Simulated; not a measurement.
# Cs4P6, r2SCAN: a self-consistent calculation at fixed positions

Program: an electronic-structure code (development build), plane waves with its own PAW datasets. The cell is strained, with displaced atoms. It was generated, and needn't be a real material.

## Input

Lengths are in Å, energies in eV and positions fractional. Keys for the starting density, mixing and convergence are left out.

```yaml
crystal:
  lattice:
    - [-5.038507, 0.038443, 4.697426]
    - [5.079672, 0.035239, 4.74092]
    - [0.018173, 7.364235, 4.77772]
  atoms:
    - { symbol: Cs, position: [0.77247, 0.255882, 0.473061] }
    - { symbol: Cs, position: [0.245771, 0.78956, 0.479777] }
    - { symbol: P, position: [0.166516, 0.140236, 0.143487] }
    - { symbol: P, position: [0.25868, 0.241508, 0.885712] }
    - { symbol: P, position: [0.859737, 0.852425, 0.86386] }
    - { symbol: P, position: [0.751391, 0.724298, 0.110932] }
    - { symbol: P, position: [0.869036, 0.824585, 0.282629] }
    - { symbol: P, position: [0.166134, 0.165559, 0.702806] }
    - { symbol: Cs, position: [0.739334, 0.294939, 0.951859] }
    - { symbol: Cs, position: [0.254142, 0.719837, 0.031948] }
kpoints:
  mp_grid: { grid: [3, 3, 3], shift: [0.5, 0.0, 0.0] }
magnetization:
  spin_polarized: false
scf:
  occupations: { method: methfessel_paxton, width: 0.0125 }
  lower_state_search: "off"
hamiltonian:
  pseudopotentials: { kind: paw }
  xc: r2scan
basis:
  ecutwfc: 500
```

## Result

- Free energy: -27301.4956 eV per cell, -2730.1496 eV per atom (its zero depends on the PAW datasets)
- Energy extrapolated to zero smearing: -27301.4956 eV per cell
- Valence electrons: 66
- k-points at the start of the run: 14
- Spin: not polarised

Electrons near each atom are the smooth valence density's integral over a sphere (radii in Å: Cs 1.40, P 1.39). The spheres may overlap, only waves up to 11 Å⁻¹ are summed, and the values aren't ionic charges.

| Atom | Electrons |
|---|---|
| Cs 1 | 6.69 |
| Cs 2 | 6.69 |
| P 3 | 4.85 |
| P 4 | 5.04 |
| P 5 | 5.01 |
| P 6 | 5.13 |
| P 7 | 4.45 |
| P 8 | 4.48 |
| Cs 9 | 6.71 |
| Cs 10 | 6.74 |

Long-wave Fourier components of the smooth valence density, as its integral over the cell times exp(-iG·r), in electrons:

| h k l | d, Å | Re | Im |
|---|---|---|---|
| 0 0 1 | 7.327 | 9.60 | -1.54 |
| 0 1 1 | 6.293 | 7.62 | 1.01 |
| 1 0 1 | 6.250 | 3.28 | -0.66 |
| 0 1 0 | 6.239 | 6.63 | 0.21 |
| 1 0 0 | 6.193 | 9.57 | -0.97 |
| 1 -1 0 | 5.059 | -1.61 | -4.43 |
| 1 1 1 | 4.719 | -5.17 | 0.68 |
| 1 -1 1 | 4.164 | 6.48 | 0.45 |
| 1 -1 -1 | 4.162 | 7.58 | -1.69 |
| 0 1 2 | 4.014 | -0.59 | 0.61 |
| 1 0 2 | 4.004 | -9.36 | 0.24 |
| 1 1 2 | 3.996 | 11.1 | 1.90 |
| 0 1 -1 | 3.972 | -8.93 | 0.60 |
| 1 0 -1 | 3.959 | -2.49 | 0.79 |

This state isn't known to be the ground state.
